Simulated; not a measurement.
# Ba2CuWO6, r2SCAN: a self-consistent calculation at fixed positions

Program: an electronic-structure code (development build), plane waves with its own PAW datasets. The cell is a slab in vacuum. It was generated, and needn't be a real material.

## Input

Lengths are in Å, energies in eV and positions fractional. Keys for the starting density, mixing and convergence are left out.

```yaml
crystal:
  lattice:
    - [5.59465, 0.0, 0.0]
    - [-0.01282, -5.938884, 0.0]
    - [0.0, 0.0, 12.36068]
  atoms:
    - { symbol: Ba, position: [0.648794, 0.097814, 0.248612] }
    - { symbol: Ba, position: [0.163708, 0.611146, 0.239868] }
    - { symbol: Cu, position: [0.141042, 0.10546, 0.082891], spin: 1.0 }
    - { symbol: W, position: [0.599671, 0.620938, 0.072235], spin: 1.0 }
    - { symbol: O, position: [0.402448, 0.3479, 0.074886] }
    - { symbol: O, position: [0.852125, 0.383995, 0.068957] }
    - { symbol: O, position: [0.832679, 0.854581, 0.078494] }
    - { symbol: O, position: [0.340757, 0.855374, 0.079356] }
    - { symbol: O, position: [0.665712, 0.587262, 0.222637] }
    - { symbol: O, position: [0.155038, 0.104095, 0.270468] }
kpoints:
  mp_grid: { grid: [3, 3, 1], shift: [0.5, 0.0, 0.0] }
magnetization:
  spin_polarized: true
scf:
  occupations: { method: cold, width: 0.1303 }
hamiltonian:
  pseudopotentials: { kind: paw }
  xc: r2scan
basis:
  ecutwfc: 500
```

## Result

- Free energy: -32370.9938 eV per cell, -3237.0994 eV per atom (its zero depends on the PAW datasets)
- Energy extrapolated to zero smearing: -32370.9981 eV per cell
- Valence electrons: 89
- k-points at the start of the run: 5
- Spin: collinear
- Total spin moment of the cell: about 1.0 μB

Electrons near each atom are the smooth valence density's integral over a sphere (radii in Å: Ba 1.40, Cu 1.40, W 1.40, O 0.95). The spheres may overlap, only waves up to 11 Å⁻¹ are summed, and the values aren't ionic charges. The spin moments are the program's own, from other spheres that don't overlap.

| Atom | Electrons | Spin moment, μB |
|---|---|---|
| Ba 1 | 7.32 | 0.00 |
| Ba 2 | 7.35 | 0.00 |
| Cu 3 | 18.41 | 0.64 |
| W 4 | 12.89 | -0.01 |
| O 5 | 5.67 | 0.07 |
| O 6 | 5.60 | 0.08 |
| O 7 | 5.67 | 0.04 |
| O 8 | 5.69 | 0.09 |
| O 9 | 5.71 | 0.00 |
| O 10 | 5.52 | 0.10 |

Long-wave Fourier components of the smooth valence density, as its integral over the cell times exp(-iG·r), in electrons:

| h k l | d, Å | Re | Im |
|---|---|---|---|
| 0 0 1 | 12.361 | 50.4 | -56.2 |
| 0 0 2 | 6.180 | 3.39 | -44.4 |
| 0 1 0 | 5.939 | 5.23 | -2.69 |
| 1 0 0 | 5.595 | 0.56 | -5.84 |
| 0 1 1 | 5.353 | 0.71 | -4.47 |
| 0 1 -1 | 5.353 | 3.82 | 2.53 |
| 1 0 1 | 5.097 | -3.97 | -3.94 |
| 1 0 -1 | 5.097 | 3.38 | -2.59 |
| 0 1 2 | 4.282 | 0.92 | -3.37 |
| 0 1 -2 | 4.282 | 1.46 | 1.19 |
| 1 0 2 | 4.148 | -3.28 | -1.57 |
| 1 0 -2 | 4.148 | 3.32 | -1.57 |
| 0 0 3 | 4.120 | 3.53 | -25.6 |
| 1 -1 0 | 4.077 | 24.2 | -5.77 |

This state isn't known to be the ground state.
